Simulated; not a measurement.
# V2Zr2Si2, a composed functional: a self-consistent calculation at fixed positions

Program: an electronic-structure code (development build), plane waves with its own PAW datasets. The cell is disordered. It was generated, and needn't be a real material.

## Input

Lengths are in Å, energies in eV and positions fractional. Keys for the starting density, mixing and convergence are left out.

```yaml
crystal:
  lattice:
    - [4.939091, 0.133687, -0.126883]
    - [-0.151706, 5.408932, -1.017305]
    - [0.33961, 0.645981, 4.00537]
  atoms:
    - { symbol: V, position: [0.260769, 0.094342, 0.572035] }
    - { symbol: V, position: [0.399554, 0.559188, 0.536066] }
    - { symbol: Zr, position: [0.689488, 0.164759, 0.975054] }
    - { symbol: Zr, position: [0.100719, 0.7895, 0.071267] }
    - { symbol: Si, position: [0.156479, 0.330396, 0.104846] }
    - { symbol: Si, position: [0.880775, 0.597304, 0.582256] }
kpoints:
  mp_grid: { grid: [4, 3, 5], shift: [0.0, 0.0, 0.0] }
magnetization:
  spin_polarized: false
scf:
  occupations: { method: fermi_dirac }
  lower_state_search: "off"
hamiltonian:
  pseudopotentials: { kind: paw }
  xc: { exchange: r2scan, correlation: pbe }
basis:
  ecutwfc: 500
```

## Result

- Free energy: -15498.7867 eV per cell, -2583.1311 eV per atom (its zero depends on the PAW datasets)
- Energy extrapolated to zero smearing: -15498.6792 eV per cell
- Valence electrons: 58
- k-points at the start of the run: 31
- Spin: not polarised

Electrons near each atom are the smooth valence density's integral over a sphere (radii in Å: V 1.40, Zr 1.40, Si 1.40). The spheres may overlap, only waves up to 11 Å⁻¹ are summed, and the values aren't ionic charges.

| Atom | Electrons |
|---|---|
| V 1 | 12.27 |
| V 2 | 12.23 |
| Zr 3 | 9.98 |
| Zr 4 | 10.41 |
| Si 5 | 3.86 |
| Si 6 | 3.56 |

Long-wave Fourier components of the smooth valence density, as its integral over the cell times exp(-iG·r), in electrons:

| h k l | d, Å | Re | Im |
|---|---|---|---|
| 0 1 0 | 5.504 | 2.36 | -1.96 |
| 1 0 0 | 4.933 | -2.31 | -14.7 |
| 0 0 1 | 4.062 | -3.98 | 4.19 |
| 1 1 0 | 3.683 | 9.94 | 4.99 |
| 1 -1 0 | 3.663 | 0.43 | -6.06 |
| 0 1 -1 | 3.313 | 2.74 | -1.26 |
| 1 0 1 | 3.236 | 10.8 | 9.14 |
| 0 1 1 | 3.224 | 10.4 | 0.98 |
| 1 0 -1 | 3.044 | 7.80 | 17.4 |
| 1 -1 1 | 2.813 | -14.2 | -0.26 |
| 1 1 1 | 2.767 | 6.93 | 9.18 |
| 0 2 0 | 2.752 | 1.07 | -14.7 |
| 1 1 -1 | 2.692 | 0.76 | 11.8 |
| 1 -1 -1 | 2.636 | -13.6 | -5.04 |

This state isn't known to be the ground state.
